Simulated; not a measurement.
# Ta2O8Er2, r2SCAN: a self-consistent calculation at fixed positions

Program: an electronic-structure code (development build), plane waves with its own PAW datasets. The cell is a known structure type with other elements put in, at an estimated volume. It was generated, and needn't be a real material.

## Input

Lengths are in Å, energies in eV and positions fractional. Keys for the starting density, mixing and convergence are left out.

```yaml
crystal:
  lattice:
    - [5.225025, 0.0, 0.0]
    - [0.0, 5.371356, 0.0]
    - [-0.587337, 0.0, 5.007292]
  atoms:
    - { symbol: Ta, position: [0.25, 0.3086, 0.0] }
    - { symbol: Ta, position: [0.75, 0.6914, 0.0] }
    - { symbol: O, position: [0.4943, 0.4363, 0.2708] }
    - { symbol: O, position: [0.0057, 0.4363, 0.7292] }
    - { symbol: O, position: [0.5057, 0.5637, 0.7292] }
    - { symbol: O, position: [0.9943, 0.5637, 0.2708] }
    - { symbol: O, position: [0.1031, 0.0862, 0.2539] }
    - { symbol: O, position: [0.3969, 0.0862, 0.7461] }
    - { symbol: O, position: [0.8969, 0.9138, 0.7461] }
    - { symbol: O, position: [0.6031, 0.9138, 0.2539] }
    - { symbol: Er, position: [0.25, 0.7651, 0.5] }
    - { symbol: Er, position: [0.75, 0.2349, 0.5] }
kpoints:
  mp_grid: { grid: [4, 4, 4], shift: [0.5, 0.0, 0.5] }
magnetization:
  spin_polarized: false
scf:
  occupations: { method: fermi_dirac, width: 0.1161 }
  lower_state_search: standard
hamiltonian:
  pseudopotentials: { kind: paw }
  xc: r2scan
basis:
  ecutwfc: 500
```

## Result

- Free energy: -48645.2148 eV per cell, -4053.7679 eV per atom (its zero depends on the PAW datasets)
- Energy extrapolated to zero smearing: -48644.7602 eV per cell
- Valence electrons: 118
- k-points at the start of the run: 24
- Spin: not polarised

Electrons near each atom are the smooth valence density's integral over a sphere (radii in Å: Ta 1.40, O 0.95, Er 1.40). The spheres may overlap, only waves up to 11 Å⁻¹ are summed, and the values aren't ionic charges.

| Atom | Electrons |
|---|---|
| Ta 1 | 11.81 |
| Ta 2 | 11.81 |
| O 3 | 5.91 |
| O 4 | 5.91 |
| O 5 | 5.91 |
| O 6 | 5.91 |
| O 7 | 5.75 |
| O 8 | 5.75 |
| O 9 | 5.75 |
| O 10 | 5.75 |
| Er 11 | 20.42 |
| Er 12 | 20.42 |

Long-wave Fourier components of the smooth valence density, as its integral over the cell times exp(-iG·r), in electrons:

| h k l | d, Å | Re | Im |
|---|---|---|---|
| 0 1 0 | 5.371 | -4.79 | 0.00 |
| 0 0 1 | 5.007 | -20.9 | 0.00 |
| 1 1 0 | 3.732 | 11.0 | 0.00 |
| 1 -1 0 | 3.732 | -11.0 | 0.00 |
| 0 1 1 | 3.663 | -6.57 | 0.00 |
| 0 1 -1 | 3.663 | -6.57 | 0.00 |
| 1 1 -1 | 3.120 | -41.4 | 0.00 |
| 1 -1 -1 | 3.120 | 41.4 | 0.00 |
| 1 1 1 | 2.879 | -39.7 | 0.00 |
| 1 -1 1 | 2.879 | 39.7 | 0.00 |
| 0 2 0 | 2.686 | -15.1 | 0.00 |
| 2 0 0 | 2.595 | -16.1 | 0.00 |
| 0 0 2 | 2.504 | 4.31 | 0.00 |
| 2 0 -1 | 2.422 | 26.6 | 0.00 |

This state isn't known to be the ground state.
